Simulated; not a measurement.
# CaAu2Zn2, a composed functional: a self-consistent calculation at fixed positions

Program: an electronic-structure code (development build), plane waves with its own PAW datasets. The cell is a known structure type with other elements put in, then strained and with its atoms displaced. It was generated, and needn't be a real material.

## Input

Lengths are in Å, energies in eV and positions fractional. Keys for the starting density, mixing and convergence are left out.

```yaml
crystal:
  lattice:
    - [-0.007639, 4.320039, 0.037877]
    - [4.476174, -0.007639, -0.017362]
    - [2.254402, 2.112273, -5.012341]
  atoms:
    - { symbol: Ca, position: [0.027274, 0.056654, 0.978018] }
    - { symbol: Au, position: [0.777418, 0.255092, 0.449484] }
    - { symbol: Au, position: [0.260401, 0.789782, 0.516863] }
    - { symbol: Zn, position: [0.399146, 0.298185, 0.294116] }
    - { symbol: Zn, position: [0.645949, 0.631064, 0.649166] }
kpoints:
  mp_grid: { grid: [3, 3, 2], shift: [0, 0, 0] }
magnetization:
  spin_polarized: false
scf:
  occupations: { method: gaussian, width: 0.0885 }
hamiltonian:
  pseudopotentials: { kind: paw }
  xc:
    exchange: hjs_pbesol
    correlation: pbesol
    exx: { coeff: 0.157, omega: 0.278 }
basis:
  ecutwfc: 420
```

## Result

The hybrid ran on the mesh above. Its free energy and density were then corrected to a 5×5×4 mesh, by adding the change that a PBEsol run showed between the two meshes.

- Free energy: -34435.6972 eV per cell, -6887.1394 eV per atom (its zero depends on the PAW datasets)
- Valence electrons: 72
- k-points at the start of the run: 10
- Spin: not polarised

Electrons near each atom are the smooth valence density's integral over a sphere (radii in Å: Ca 1.40, Au 1.40, Zn 1.40). The spheres may overlap, only waves up to 11 Å⁻¹ are summed, and the values aren't ionic charges.

| Atom | Electrons |
|---|---|
| Ca 1 | 8.36 |
| Au 2 | 18.29 |
| Au 3 | 18.44 |
| Zn 4 | 12.45 |
| Zn 5 | 12.16 |

Long-wave Fourier components of the smooth valence density, as its integral over the cell times exp(-iG·r), in electrons:

| h k l | d, Å | Re | Im |
|---|---|---|---|
| 0 0 1 | 5.022 | -32.1 | -3.82 |
| 0 1 1 | 4.100 | -12.4 | -5.43 |
| 0 1 0 | 4.077 | 0.02 | -5.02 |
| 1 0 0 | 3.994 | -5.39 | 0.60 |
| 1 0 1 | 3.943 | 5.27 | -0.50 |
| 1 -1 0 | 3.114 | -2.75 | -5.42 |
| 1 1 1 | 3.103 | -1.45 | 5.75 |
| 0 1 2 | 2.691 | 28.8 | 8.95 |
| 0 1 -1 | 2.671 | 22.2 | -2.19 |
| 1 0 -1 | 2.669 | 13.5 | -4.97 |
| 1 -1 -1 | 2.668 | 21.9 | 0.12 |
| 1 1 0 | 2.648 | 20.4 | -8.16 |
| 1 1 2 | 2.631 | 14.3 | -6.19 |
| 1 -1 1 | 2.625 | 14.8 | 6.12 |

This state isn't known to be the ground state.
